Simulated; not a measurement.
# MgF6, PBE: a self-consistent calculation at fixed positions

Program: an electronic-structure code (development build), plane waves with its own PAW datasets. The system is an isolated atom, molecule or cluster in a periodic box.

## Input

Lengths are in Å, energies in eV and positions fractional. Keys for the starting density, mixing and convergence are left out.

```yaml
crystal:
  lattice:
    - [14.803943, 0.0, 0.0]
    - [0.0, 14.803943, 0.0]
    - [0.0, 0.0, 14.803943]
  atoms:
    - { symbol: Mg, position: [0.5, 0.5, 0.5] }
    - { symbol: F, position: [0.630868128, 0.5, 0.5] }
    - { symbol: F, position: [0.5, 0.630868128, 0.5] }
    - { symbol: F, position: [0.369131872, 0.5, 0.5] }
    - { symbol: F, position: [0.5, 0.369131872, 0.5] }
    - { symbol: F, position: [0.5, 0.5, 0.630868128] }
    - { symbol: F, position: [0.5, 0.5, 0.369131872] }
  symmetry: { detect: false, time_reversal: true }
kpoints:
  mp_grid: { grid: [1, 1, 1], shift: [0.0, 0.0, 0.0] }
magnetization:
  spin_polarized: false
scf:
  occupations: { method: fermi_dirac }
  lower_state_search: "off"
hamiltonian:
  pseudopotentials: { kind: paw }
  xc: pbe
basis:
  ecutwfc: 420
```

## Result

- Free energy: -6762.7565 eV per cell, -966.1081 eV per atom (its zero depends on the PAW datasets)
- Energy extrapolated to zero smearing: -6762.3909 eV per cell
- Valence electrons: 52
- k-points at the start of the run: 1
- Spin: not polarised

Electrons near each atom are the smooth valence density's integral over a sphere (radii in Å: Mg 1.40, F 0.96). The spheres may overlap, only waves up to 11 Å⁻¹ are summed, and the values aren't ionic charges.

| Atom | Electrons |
|---|---|
| Mg 1 | 10.30 |
| F 2 | 6.42 |
| F 3 | 6.42 |
| F 4 | 6.42 |
| F 5 | 6.42 |
| F 6 | 6.42 |
| F 7 | 6.42 |

Long-wave Fourier components of the smooth valence density, as its integral over the cell times exp(-iG·r), in electrons:

| h k l | d, Å | Re | Im |
|---|---|---|---|
| 0 0 1 | 14.804 | -46.8 | 0.00 |
| 0 1 0 | 14.804 | -46.8 | 0.00 |
| 1 0 0 | 14.804 | -46.8 | 0.00 |
| 0 1 1 | 10.468 | 41.8 | 0.00 |
| 0 1 -1 | 10.468 | 41.8 | 0.00 |
| 1 0 1 | 10.468 | 41.8 | 0.00 |
| 1 0 -1 | 10.468 | 41.8 | 0.00 |
| 1 1 0 | 10.468 | 41.8 | 0.00 |
| 1 -1 0 | 10.468 | 41.8 | 0.00 |
| 1 1 1 | 8.547 | -36.9 | 0.00 |
| 1 1 -1 | 8.547 | -36.9 | 0.00 |
| 1 -1 1 | 8.547 | -36.9 | 0.00 |
| 1 -1 -1 | 8.547 | -36.9 | 0.00 |
| 0 0 2 | 7.402 | 34.9 | 0.00 |

This state isn't known to be the ground state.
